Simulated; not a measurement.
# I2Cd4, RPBE: a self-consistent calculation at fixed positions

Program: an electronic-structure code (development build), plane waves with its own PAW datasets. The cell is a known structure type with other elements put in, at an estimated volume. It was generated, and needn't be a real material.

## Input

Lengths are in Å, energies in eV and positions fractional. Keys for the starting density, mixing and convergence are left out.

```yaml
crystal:
  lattice:
    - [-2.640942, 4.191173, 4.423028]
    - [5.281883, 0.0, 0.0]
    - [2.640942, 4.191173, -4.423028]
  atoms:
    - { symbol: I, position: [0.3, 0.05, 0.2] }
    - { symbol: I, position: [0.7, 0.95, 0.8] }
    - { symbol: Cd, position: [0.89, 0.335, 0.22] }
    - { symbol: Cd, position: [0.28, 0.335, 0.61] }
    - { symbol: Cd, position: [0.11, 0.665, 0.78] }
    - { symbol: Cd, position: [0.72, 0.665, 0.39] }
kpoints:
  mp_grid: { grid: [3, 4, 3], shift: [0.5, 0.5, 0.5] }
magnetization:
  spin_polarized: false
scf:
  occupations: { method: cold, width: 0.2898 }
  lower_state_search: "off"
hamiltonian:
  pseudopotentials: { kind: paw }
  xc: rpbe
basis:
  ecutwfc: 420
```

## Result

- Free energy: -48095.0189 eV per cell, -8015.8365 eV per atom (its zero depends on the PAW datasets)
- Energy extrapolated to zero smearing: -48095.0239 eV per cell
- Valence electrons: 114
- k-points at the start of the run: 12
- Spin: not polarised

Electrons near each atom are the smooth valence density's integral over a sphere (radii in Å: I 1.40, Cd 1.40). The spheres may overlap, only waves up to 11 Å⁻¹ are summed, and the values aren't ionic charges.

| Atom | Electrons |
|---|---|
| I 1 | 15.05 |
| I 2 | 15.05 |
| Cd 3 | 18.57 |
| Cd 4 | 18.57 |
| Cd 5 | 18.57 |
| Cd 6 | 18.57 |

Long-wave Fourier components of the smooth valence density, as its integral over the cell times exp(-iG·r), in electrons:

| h k l | d, Å | Re | Im |
|---|---|---|---|
| 0 0 1 | 6.085 | -11.7 | 0.00 |
| 1 0 0 | 6.085 | 11.7 | 0.00 |
| 0 1 0 | 4.535 | -8.21 | 0.00 |
| 1 -1 -1 | 4.535 | -8.21 | 0.00 |
| 1 0 -1 | 4.423 | -10.2 | 0.00 |
| 1 0 1 | 4.191 | 23.7 | 0.00 |
| 0 1 -1 | 3.144 | 28.8 | 0.00 |
| 1 1 0 | 3.144 | -28.8 | 0.00 |
| 1 -1 -2 | 3.144 | 28.8 | 0.00 |
| 2 -1 -1 | 3.144 | -28.8 | 0.00 |
| 0 1 2 | 3.078 | -41.1 | 0.00 |
| 1 1 1 | 3.078 | -41.1 | 0.00 |
| 1 -1 1 | 3.078 | -41.1 | 0.00 |
| 2 -1 0 | 3.078 | -41.1 | 0.00 |

This state isn't known to be the ground state.
